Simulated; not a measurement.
# Se4In2Zn, PBE: a self-consistent calculation at fixed positions

Program: an electronic-structure code (development build), plane waves with its own PAW datasets. The cell is strained, with displaced atoms. It was generated, and needn't be a real material.

## Input

Lengths are in Å, energies in eV and positions fractional. Keys for the starting density, mixing and convergence are left out.

```yaml
crystal:
  lattice:
    - [-0.01864, 5.737353, 0.024449]
    - [5.775059, -0.01864, 0.007944]
    - [2.870267, 2.834912, -5.669038]
  atoms:
    - { symbol: Se, position: [0.343871, 0.382819, 0.753347] }
    - { symbol: Se, position: [0.60729, 0.082033, 0.259344] }
    - { symbol: Se, position: [0.91142, 0.868477, 0.738509] }
    - { symbol: Se, position: [0.124014, 0.647586, 0.260136] }
    - { symbol: In, position: [0.746154, 0.255333, 0.493329] }
    - { symbol: Zn, position: [0.999815, 0.005503, 0.9924] }
    - { symbol: In, position: [0.499002, 0.506829, 0.003531] }
kpoints:
  mp_grid: { grid: [4, 4, 3], shift: [0.5, 0.0, 0.0] }
magnetization:
  spin_polarized: false
scf:
  occupations: { method: fermi_dirac }
  lower_state_search: "off"
hamiltonian:
  pseudopotentials: { kind: paw }
  xc: pbe
basis:
  ecutwfc: 420
```

## Result

- Free energy: -36395.0817 eV per cell, -5199.2974 eV per atom (its zero depends on the PAW datasets)
- Energy extrapolated to zero smearing: -36395.0816 eV per cell
- Valence electrons: 102
- k-points at the start of the run: 24
- Spin: not polarised

Electrons near each atom are the smooth valence density's integral over a sphere (radii in Å: Se 1.40, In 1.40, Zn 1.40). The spheres may overlap, only waves up to 11 Å⁻¹ are summed, and the values aren't ionic charges.

| Atom | Electrons |
|---|---|
| Se 1 | 15.08 |
| Se 2 | 15.05 |
| Se 3 | 15.05 |
| Se 4 | 15.07 |
| In 5 | 11.51 |
| Zn 6 | 11.38 |
| In 7 | 11.52 |

Long-wave Fourier components of the smooth valence density, as the integral over the cell of the density times exp(-iG·r), in electrons:

| h k l | d, Å | Re | Im |
|---|---|---|---|
| 0 0 1 | 5.685 | 8.13 | -0.16 |
| 0 1 0 | 5.155 | 2.49 | -5.13 |
| 0 1 1 | 5.143 | 2.21 | 5.27 |
| 1 0 0 | 5.140 | 2.82 | 5.00 |
| 1 0 1 | 5.104 | 2.77 | -5.30 |
| 1 -1 0 | 4.083 | 8.98 | 0.09 |
| 1 1 1 | 4.057 | 8.77 | 0.68 |
| 1 -1 -1 | 3.323 | 25.7 | -44.5 |
| 1 1 0 | 3.315 | 22.9 | 44.5 |
| 1 -1 1 | 3.310 | 26.3 | 47.3 |
| 1 1 2 | 3.290 | 25.7 | -44.8 |
| 1 0 -1 | 3.175 | -2.69 | -13.0 |
| 0 1 -1 | 3.173 | -2.23 | 9.94 |
| 0 1 2 | 3.164 | -0.01 | -11.7 |

This state isn't known to be the ground state.
